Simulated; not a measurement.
# CsIn3, r2SCAN: a self-consistent calculation at fixed positions

Program: an electronic-structure code (development build), plane waves with its own PAW datasets. The cell is a known structure type with other elements put in, at an estimated volume, with no exact symmetry. It was generated, and needn't be a real material.

## Input

Lengths are in Å, energies in eV and positions fractional. Keys for the starting density, mixing and convergence are left out.

```yaml
crystal:
  lattice:
    - [5.03729004, -0.14039522, -0.08483481]
    - [-0.14039522, 4.96381911, -0.03095408]
    - [-0.08483481, -0.03095408, 4.87537335]
  atoms:
    - { symbol: Cs, position: [0.015635, 0.017504, 0.986255] }
    - { symbol: In, position: [0.016645, 0.497163, 0.448267] }
    - { symbol: In, position: [0.487641, 0.936052, 0.468323] }
    - { symbol: In, position: [0.496242, 0.52792, 0.053849] }
kpoints:
  mp_grid: { grid: [4, 4, 4], shift: [0.5, 0.5, 0.5] }
magnetization:
  spin_polarized: false
scf:
  occupations: { method: fermi_dirac }
  lower_state_search: "off"
hamiltonian:
  pseudopotentials: { kind: paw }
  xc: r2scan
basis:
  ecutwfc: 500
```

## Result

- Free energy: -22520.1750 eV per cell, -5630.0438 eV per atom (its zero depends on the PAW datasets)
- Energy extrapolated to zero smearing: -22520.1260 eV per cell
- Valence electrons: 48
- k-points at the start of the run: 32
- Spin: not polarised

Electrons near each atom are the smooth valence density's integral over a sphere (radii in Å: Cs 1.40, In 1.40). The spheres may overlap, only waves up to 11 Å⁻¹ are summed, and the values aren't ionic charges.

| Atom | Electrons |
|---|---|
| Cs 1 | 6.79 |
| In 2 | 11.40 |
| In 3 | 11.41 |
| In 4 | 11.42 |

Long-wave Fourier components of the smooth valence density, as its integral over the cell times exp(-iG·r), in electrons:

| h k l | d, Å | Re | Im |
|---|---|---|---|
| 1 0 0 | 5.029 | -4.65 | -2.71 |
| 0 1 0 | 4.958 | -5.29 | 5.01 |
| 0 0 1 | 4.873 | -4.45 | -8.22 |
| 1 -1 0 | 3.635 | -4.32 | 5.63 |
| 1 0 -1 | 3.562 | -3.44 | -1.22 |
| 0 1 -1 | 3.500 | -4.83 | -6.40 |
| 0 1 1 | 3.451 | -2.52 | 2.15 |
| 1 0 1 | 3.440 | -4.31 | 3.02 |
| 1 1 0 | 3.435 | -3.78 | -5.21 |
| 1 -1 -1 | 2.934 | 22.1 | -3.32 |
| 1 -1 1 | 2.893 | 24.3 | -0.14 |
| 1 1 -1 | 2.853 | 23.1 | -0.34 |
| 1 1 1 | 2.764 | 20.8 | 2.48 |
| 2 0 0 | 2.514 | 20.6 | -0.40 |

This state isn't known to be the ground state.
